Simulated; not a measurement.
# Pb4As2O5Cl4, r2SCAN: a self-consistent calculation at fixed positions

Program: an electronic-structure code (development build), plane waves with its own PAW datasets. The cell is a crystal's, with a point defect. It was generated, and needn't be a real material.

## Input

Lengths are in Å, energies in eV and positions fractional. Keys for the starting density, mixing and convergence are left out.

```yaml
crystal:
  lattice:
    - [6.180989, 0.010384, 0.004608]
    - [0.00895, 5.391657, 0.007322]
    - [-0.101231, 0.012133, 9.065529]
  atoms:
    - { symbol: Pb, position: [0.272152, 0.27556, 0.412448] }
    - { symbol: Pb, position: [0.680557, 0.69519, 0.564191] }
    - { symbol: Pb, position: [0.476487, 0.20337, 0.854951] }
    - { symbol: Pb, position: [0.49052, 0.750921, 0.175119] }
    - { symbol: As, position: [0.760816, 0.239935, 0.314651] }
    - { symbol: As, position: [0.20999, 0.716998, 0.694357] }
    - { symbol: O, position: [0.742545, 0.267196, 0.137766] }
    - { symbol: O, position: [0.570444, 0.016319, 0.362191] }
    - { symbol: O, position: [0.440338, 0.497551, 0.641097] }
    - { symbol: O, position: [0.413497, 0.996573, 0.627589] }
    - { symbol: O, position: [0.616283, 0.456337, 0.336228] }
    - { symbol: Cl, position: [0.22961, 0.283254, 0.085349] }
    - { symbol: Cl, position: [0.771291, 0.715953, 0.904014] }
    - { symbol: Cl, position: [0.889917, 0.230189, 0.646361] }
    - { symbol: Cl, position: [0.165293, 0.725061, 0.326917] }
kpoints:
  mp_grid: { grid: [3, 4, 2], shift: [0.0, 0.0, 0.5] }
magnetization:
  spin_polarized: false
scf:
  occupations: { method: fermi_dirac }
  lower_state_search: "off"
hamiltonian:
  pseudopotentials: { kind: paw }
  xc: r2scan
basis:
  ecutwfc: 500
```

## Result

- Free energy: -64588.4587 eV per cell, -4305.8972 eV per atom (its zero depends on the PAW datasets)
- Energy extrapolated to zero smearing: -64588.3712 eV per cell
- Valence electrons: 144
- k-points at the start of the run: 12
- Spin: not polarised

Electrons near each atom are the smooth valence density's integral over a sphere (radii in Å: Pb 1.40, As 1.40, O 0.95, Cl 1.28). The spheres may overlap, only waves up to 11 Å⁻¹ are summed, and the values aren't ionic charges.

| Atom | Electrons |
|---|---|
| Pb 1 | 11.90 |
| Pb 2 | 12.13 |
| Pb 3 | 11.80 |
| Pb 4 | 11.97 |
| As 5 | 17.28 |
| As 6 | 13.88 |
| O 7 | 5.81 |
| O 8 | 5.82 |
| O 9 | 5.77 |
| O 10 | 5.59 |
| O 11 | 6.18 |
| Cl 12 | 6.24 |
| Cl 13 | 6.17 |
| Cl 14 | 6.21 |
| Cl 15 | 6.34 |

Long-wave Fourier components of the smooth valence density, as its integral over the cell times exp(-iG·r), in electrons:

| h k l | d, Å | Re | Im |
|---|---|---|---|
| 0 0 1 | 9.066 | -26.1 | -8.08 |
| 1 0 0 | 6.181 | -35.6 | 2.85 |
| 0 1 0 | 5.392 | -6.96 | -7.97 |
| 1 0 -1 | 5.132 | -12.2 | -2.05 |
| 1 0 1 | 5.082 | 15.4 | 4.87 |
| 0 1 1 | 4.639 | -13.8 | -2.32 |
| 0 1 -1 | 4.628 | 20.7 | -3.12 |
| 0 0 2 | 4.533 | -19.6 | -2.17 |
| 1 1 0 | 4.070 | 5.85 | -0.76 |
| 1 -1 0 | 4.056 | -10.9 | 0.34 |
| 1 1 -1 | 3.720 | 5.48 | 10.3 |
| 1 -1 -1 | 3.715 | -11.0 | -8.62 |
| 1 1 1 | 3.706 | -13.6 | -3.74 |
| 1 -1 1 | 3.690 | 11.5 | 2.66 |

This state isn't known to be the ground state.
